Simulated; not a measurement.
# Be2Cu2, a composed functional: a self-consistent calculation at fixed positions

Program: an electronic-structure code (development build), plane waves with its own PAW datasets. The cell is strained, with displaced atoms. It was generated, and needn't be a real material.

## Input

Lengths are in Å, energies in eV and positions fractional. Keys for the starting density, mixing and convergence are left out.

```yaml
crystal:
  lattice:
    - [5.442319, 0.038982, -0.040866]
    - [0.019491, 2.693657, -0.015139]
    - [-0.020433, -0.015139, 2.698627]
  atoms:
    - { symbol: Be, position: [0.986022, 0.039075, 0.992908] }
    - { symbol: Be, position: [0.522869, 0.983815, 0.946474] }
    - { symbol: Cu, position: [0.271783, 0.511991, 0.456339] }
    - { symbol: Cu, position: [0.774549, 0.46606, 0.476689] }
kpoints:
  mp_grid: { grid: [2, 5, 5], shift: [0, 0, 0] }
magnetization:
  spin_polarized: false
scf:
  occupations: { method: fermi_dirac }
hamiltonian:
  pseudopotentials: { kind: paw }
  xc:
    exchange: pbe
    correlation: pbe
    exx: [{ coeff: 0.197, omega: 0.96 }, { coeff: 0.092 }]
basis:
  ecutwfc: 420
```

## Result

The hybrid ran on the mesh above. Its free energy and density were then corrected to a 4×7×7 mesh, by adding the change that a PBE run showed between the two meshes.

- Free energy: -13434.6231 eV per cell, -3358.6558 eV per atom (its zero depends on the PAW datasets)
- Valence electrons: 42
- k-points at the start of the run: 26
- Spin: not polarised

Electrons near each atom are the smooth valence density's integral over a sphere (radii in Å: Be 1.31, Cu 1.40). The spheres may overlap, only waves up to 11 Å⁻¹ are summed, and the values aren't ionic charges.

| Atom | Electrons |
|---|---|
| Be 1 | 2.29 |
| Be 2 | 2.13 |
| Cu 3 | 18.91 |
| Cu 4 | 19.17 |

Long-wave Fourier components of the smooth valence density, as the integral over the cell of the density times exp(-iG·r), in electrons:

| h k l | d, Å | Re | Im |
|---|---|---|---|
| 1 0 0 | 5.441 | 0.31 | 0.28 |
| 2 0 0 | 2.721 | -25.8 | 7.99 |
| 0 0 1 | 2.698 | -26.2 | -5.62 |
| 0 1 0 | 2.693 | -26.5 | -1.98 |
| 1 0 -1 | 2.432 | 1.39 | -0.33 |
| 1 1 0 | 2.428 | 3.54 | -0.30 |
| 1 0 1 | 2.403 | -1.88 | -0.13 |
| 1 -1 0 | 2.400 | -3.88 | 1.04 |
| 2 0 -1 | 1.930 | 19.3 | -10.6 |
| 2 1 0 | 1.928 | 21.3 | -4.81 |
| 0 1 -1 | 1.917 | 21.2 | -3.03 |
| 2 0 1 | 1.902 | 21.6 | -1.74 |
| 2 -1 0 | 1.901 | 20.0 | -7.56 |
| 0 1 1 | 1.896 | 20.8 | 5.96 |

This state isn't known to be the ground state.
